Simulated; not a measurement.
# MnO6MoBa2, r2SCAN +U: a self-consistent calculation at fixed positions

Program: an electronic-structure code (development build), plane waves with its own PAW datasets. The cell is strained, with displaced atoms. It was generated, and needn't be a real material.

## Input

Lengths are in Å, energies in eV and positions fractional. Keys for the starting density, mixing and convergence are left out.

```yaml
crystal:
  lattice:
    - [0.073891, 4.06219, 3.942444]
    - [4.171531, 0.153677, 3.862658]
    - [4.224392, 4.035265, 0.100816]
  atoms:
    - { symbol: Mn, position: [0.008598, 0.037131, 0.968615] }
    - { symbol: O, position: [0.712903, 0.281571, 0.272125] }
    - { symbol: O, position: [0.262466, 0.765343, 0.280092] }
    - { symbol: O, position: [0.240525, 0.740053, 0.73795] }
    - { symbol: O, position: [0.730846, 0.305982, 0.727213] }
    - { symbol: O, position: [0.242872, 0.291131, 0.732331] }
    - { symbol: O, position: [0.723268, 0.752696, 0.245083] }
    - { symbol: Mo, position: [0.489401, 0.500961, 0.484359] }
    - { symbol: Ba, position: [0.250122, 0.202354, 0.264395] }
    - { symbol: Ba, position: [0.766414, 0.701974, 0.737058] }
kpoints:
  mp_grid: { grid: [4, 4, 4], shift: [0.0, 0.5, 0.5] }
magnetization:
  spin_polarized: true
scf:
  occupations: { method: cold, width: 0.0123 }
hamiltonian:
  pseudopotentials: { kind: paw }
  xc: r2scan
  hubbard:
    projectors: all-electron-ortho-atomic
    sites:
      - { species: Mn, l: d, u_eff: 6.84 }
      - { species: Mo, l: d, u_eff: 1.63 }
      - { species: O, l: p, u_eff: 0.0 }
    v: [{ species: [Mn, O], l: [d, p], v: 0.8, r_cut: 2.26 }]
basis:
  ecutwfc: 500
```

## Result

- Free energy: -24217.4944 eV per cell, -2421.7494 eV per atom (its zero depends on the PAW datasets)
- Energy extrapolated to zero smearing: -24217.4944 eV per cell
- Valence electrons: 85
- k-points at the start of the run: 32
- Spin: collinear
- Total spin moment of the cell: about 5.0 μB

Electrons near each atom are the smooth valence density's integral over a sphere (radii in Å: Mn 1.40, O 0.95, Mo 1.40, Ba 1.40). The spheres may overlap, only waves up to 11 Å⁻¹ are summed, and the values aren't ionic charges. The spin moments are the program's own, from other spheres that don't overlap.

| Atom | Electrons | Spin moment, μB |
|---|---|---|
| Mn 1 | 14.47 | 3.94 |
| O 2 | 5.85 | 0.02 |
| O 3 | 5.95 | 0.02 |
| O 4 | 5.76 | 0.03 |
| O 5 | 5.82 | 0.02 |
| O 6 | 5.97 | 0.01 |
| O 7 | 5.81 | 0.01 |
| Mo 8 | 14.74 | 0.04 |
| Ba 9 | 7.50 | 0.00 |
| Ba 10 | 7.51 | 0.00 |

Long-wave Fourier components of the smooth valence density, as its integral over the cell times exp(-iG·r), in electrons:

| h k l | d, Å | Re | Im |
|---|---|---|---|
| 1 1 1 | 4.734 | -2.05 | -2.20 |
| 1 0 0 | 4.624 | 0.11 | -1.57 |
| 0 0 1 | 4.569 | -2.43 | 1.59 |
| 0 1 0 | 4.494 | -2.18 | -2.12 |
| 0 1 1 | 4.159 | 21.6 | -5.00 |
| 1 0 1 | 3.967 | 21.1 | 6.88 |
| 1 1 0 | 3.849 | 20.8 | -6.16 |
| 1 1 2 | 2.916 | 15.3 | 7.46 |
| 1 2 1 | 2.831 | 12.7 | -1.75 |
| 2 1 1 | 2.828 | 14.5 | 3.48 |
| 1 -1 0 | 2.827 | 14.4 | -1.57 |
| 1 0 -1 | 2.819 | 14.2 | -4.45 |
| 0 1 -1 | 2.701 | 13.1 | -0.08 |
| 1 2 2 | 2.515 | 2.77 | -2.55 |

This state isn't known to be the ground state.
